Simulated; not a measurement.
# Pt6Nb2, r2SCAN: a self-consistent calculation at fixed positions

Program: an electronic-structure code (development build), plane waves with its own PAW datasets. The cell is a known structure type with other elements put in, at an estimated volume. It was generated, and needn't be a real material.

## Input

Lengths are in Å, energies in eV and positions fractional. Keys for the starting density, mixing and convergence are left out.

```yaml
crystal:
  lattice:
    - [5.47248, 0.0, 0.0]
    - [0.0, 4.506051, 0.0]
    - [0.0, 0.0, 4.816336]
  atoms:
    - { symbol: Pt, position: [0.0, 0.5, 0.345] }
    - { symbol: Pt, position: [0.5, 0.0, 0.655] }
    - { symbol: Pt, position: [0.25, 0.0, 0.155] }
    - { symbol: Pt, position: [0.75, 0.0, 0.155] }
    - { symbol: Pt, position: [0.75, 0.5, 0.845] }
    - { symbol: Pt, position: [0.25, 0.5, 0.845] }
    - { symbol: Nb, position: [0.0, 0.0, 0.655] }
    - { symbol: Nb, position: [0.5, 0.5, 0.345] }
kpoints:
  mp_grid: { grid: [4, 4, 4], shift: [0.5, 0.5, 0.5] }
magnetization:
  spin_polarized: false
scf:
  occupations: { method: cold, width: 0.1011 }
  lower_state_search: "off"
hamiltonian:
  pseudopotentials: { kind: paw }
  xc: r2scan
basis:
  ecutwfc: 500
```

## Result

- Free energy: -84353.3649 eV per cell, -10544.1706 eV per atom (its zero depends on the PAW datasets)
- Energy extrapolated to zero smearing: -84353.3666 eV per cell
- Valence electrons: 134
- k-points at the start of the run: 8
- Spin: not polarised

Electrons near each atom are the smooth valence density's integral over a sphere (radii in Å: Pt 1.40, Nb 1.40). The spheres may overlap, only waves up to 11 Å⁻¹ are summed, and the values aren't ionic charges.

| Atom | Electrons |
|---|---|
| Pt 1 | 17.33 |
| Pt 2 | 17.33 |
| Pt 3 | 17.32 |
| Pt 4 | 17.32 |
| Pt 5 | 17.32 |
| Pt 6 | 17.32 |
| Nb 7 | 11.45 |
| Nb 8 | 11.45 |

Long-wave Fourier components of the smooth valence density, as its integral over the cell times exp(-iG·r), in electrons:

| h k l | d, Å | Re | Im |
|---|---|---|---|
| 0 0 1 | 4.816 | 5.39 | 0.00 |
| 1 0 1 | 3.615 | 0.00 | -7.47 |
| 1 0 -1 | 3.615 | 0.00 | 7.47 |
| 1 1 0 | 3.479 | -8.93 | 0.00 |
| 1 -1 0 | 3.479 | -8.93 | 0.00 |
| 0 1 1 | 3.291 | 0.00 | -7.28 |
| 0 1 -1 | 3.291 | 0.00 | 7.28 |
| 1 1 1 | 2.820 | 4.54 | 0.00 |
| 1 1 -1 | 2.820 | 4.54 | 0.00 |
| 1 -1 1 | 2.820 | 4.54 | 0.00 |
| 1 -1 -1 | 2.820 | 4.54 | 0.00 |
| 2 0 0 | 2.736 | -7.73 | 0.00 |
| 0 0 2 | 2.408 | -22.3 | 0.00 |
| 2 0 1 | 2.379 | -33.8 | 0.00 |

This state isn't known to be the ground state.
